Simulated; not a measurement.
# PbSe, PBE: a self-consistent calculation at fixed positions

Program: an electronic-structure code (development build), plane waves with its own PAW datasets. The cell matches entry 1537678 of the Crystallography Open Database, at 1.011 times its volume per atom.

## Input

Lengths are in Å, energies in eV and positions fractional. Keys for the starting density, mixing and convergence are left out.

```yaml
crystal:
  lattice:
    - [0.0, 3.077963, 3.077963]
    - [3.077963, 0.0, 3.077963]
    - [3.077963, 3.077963, 0.0]
  atoms:
    - { symbol: Pb, position: [0.0, 0.0, 0.0] }
    - { symbol: Se, position: [0.5, 0.5, 0.5] }
kpoints:
  mp_grid: { grid: [5, 5, 5], shift: [0.0, 0.0, 0.0] }
magnetization:
  spin_polarized: false
scf:
  occupations: { method: fermi_dirac, width: 0.0208 }
  lower_state_search: "off"
hamiltonian:
  pseudopotentials: { kind: paw }
  xc: pbe
basis:
  ecutwfc: 420
```

## Result

- Free energy: -17376.6257 eV per cell, -8688.3129 eV per atom (its zero depends on the PAW datasets)
- Energy extrapolated to zero smearing: -17376.6257 eV per cell
- Valence electrons: 30
- k-points at the start of the run: 10
- Spin: not polarised

Electrons near each atom are the smooth valence density's integral over a sphere (radii in Å: Pb 1.40, Se 1.40). The spheres may overlap, only waves up to 11 Å⁻¹ are summed, and the values aren't ionic charges.

| Atom | Electrons |
|---|---|
| Pb 1 | 11.87 |
| Se 2 | 15.00 |

Long-wave Fourier components of the smooth valence density, as its integral over the cell times exp(-iG·r), in electrons:

| h k l | d, Å | Re | Im |
|---|---|---|---|
| 0 1 0 | 3.554 | -3.37 | 0.00 |
| 1 0 0 | 3.554 | -3.37 | 0.00 |
| 0 0 1 | 3.554 | -3.37 | 0.00 |
| 1 1 1 | 3.554 | -3.37 | 0.00 |
| 0 1 1 | 3.078 | 18.7 | 0.00 |
| 1 0 1 | 3.078 | 18.7 | 0.00 |
| 1 1 0 | 3.078 | 18.7 | 0.00 |
| 0 1 -1 | 2.176 | 13.3 | 0.00 |
| 1 0 -1 | 2.176 | 13.3 | 0.00 |
| 1 -1 0 | 2.176 | 13.3 | 0.00 |
| 1 1 2 | 2.176 | 13.3 | 0.00 |
| 1 2 1 | 2.176 | 13.3 | 0.00 |
| 2 1 1 | 2.176 | 13.3 | 0.00 |
| 1 -1 1 | 1.856 | -3.42 | 0.00 |

This state isn't known to be the ground state.
